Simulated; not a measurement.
# Cu2Si2Tb2, PBE: a self-consistent calculation at fixed positions

Program: an electronic-structure code (development build), plane waves with its own PAW datasets. The cell is a known structure type with other elements put in, at an estimated volume. It was generated, and needn't be a real material.

## Input

Lengths are in Å, energies in eV and positions fractional. Keys for the starting density, mixing and convergence are left out.

```yaml
crystal:
  lattice:
    - [2.071947, 3.588717, 0.0]
    - [-2.071947, 3.588717, 0.0]
    - [0.0, 0.0, 8.299348]
  atoms:
    - { symbol: Cu, position: [0.3333, 0.3334, 0.25] }
    - { symbol: Cu, position: [0.6666, 0.6667, 0.75] }
    - { symbol: Si, position: [0.3333, 0.3334, 0.75] }
    - { symbol: Si, position: [0.6666, 0.6667, 0.25] }
    - { symbol: Tb, position: [0.0, 0.0, 0.0] }
    - { symbol: Tb, position: [0.0, 0.0, 0.5] }
kpoints:
  mp_grid: { grid: [5, 5, 2], shift: [0.0, 0.0, 0.0] }
magnetization:
  spin_polarized: false
scf:
  occupations: { method: fermi_dirac }
  lower_state_search: "off"
hamiltonian:
  pseudopotentials: { kind: paw }
  xc: pbe
basis:
  ecutwfc: 420
```

## Result

- Free energy: -34402.8524 eV per cell, -5733.8087 eV per atom (its zero depends on the PAW datasets)
- Energy extrapolated to zero smearing: -34402.0031 eV per cell
- Valence electrons: 84
- k-points at the start of the run: 18
- Spin: not polarised

Electrons near each atom are the smooth valence density's integral over a sphere (radii in Å: Cu 1.40, Si 1.40, Tb 1.40). The spheres may overlap, only waves up to 11 Å⁻¹ are summed, and the values aren't ionic charges.

| Atom | Electrons |
|---|---|
| Cu 1 | 18.70 |
| Cu 2 | 18.70 |
| Si 3 | 3.37 |
| Si 4 | 3.37 |
| Tb 5 | 16.89 |
| Tb 6 | 16.89 |

Long-wave Fourier components of the smooth valence density, as its integral over the cell times exp(-iG·r), in electrons:

| h k l | d, Å | Re | Im |
|---|---|---|---|
| 0 0 2 | 4.150 | -8.54 | 0.00 |
| 0 1 0 | 3.589 | 8.93 | 0.01 |
| 1 0 0 | 3.589 | 8.93 | -0.01 |
| 1 1 0 | 3.589 | 8.94 | 0.00 |
| 0 1 1 | 3.294 | -23.8 | 0.01 |
| 0 1 -1 | 3.294 | 23.8 | -0.01 |
| 1 0 1 | 3.294 | -23.8 | -0.01 |
| 1 0 -1 | 3.294 | 23.8 | 0.01 |
| 1 1 1 | 3.294 | 23.8 | 0.00 |
| 1 1 -1 | 3.294 | -23.8 | 0.00 |
| 0 1 2 | 2.714 | 36.0 | 0.00 |
| 0 1 -2 | 2.714 | 36.0 | 0.00 |
| 1 0 2 | 2.714 | 36.0 | 0.00 |
| 1 0 -2 | 2.714 | 36.0 | 0.00 |

This state isn't known to be the ground state.
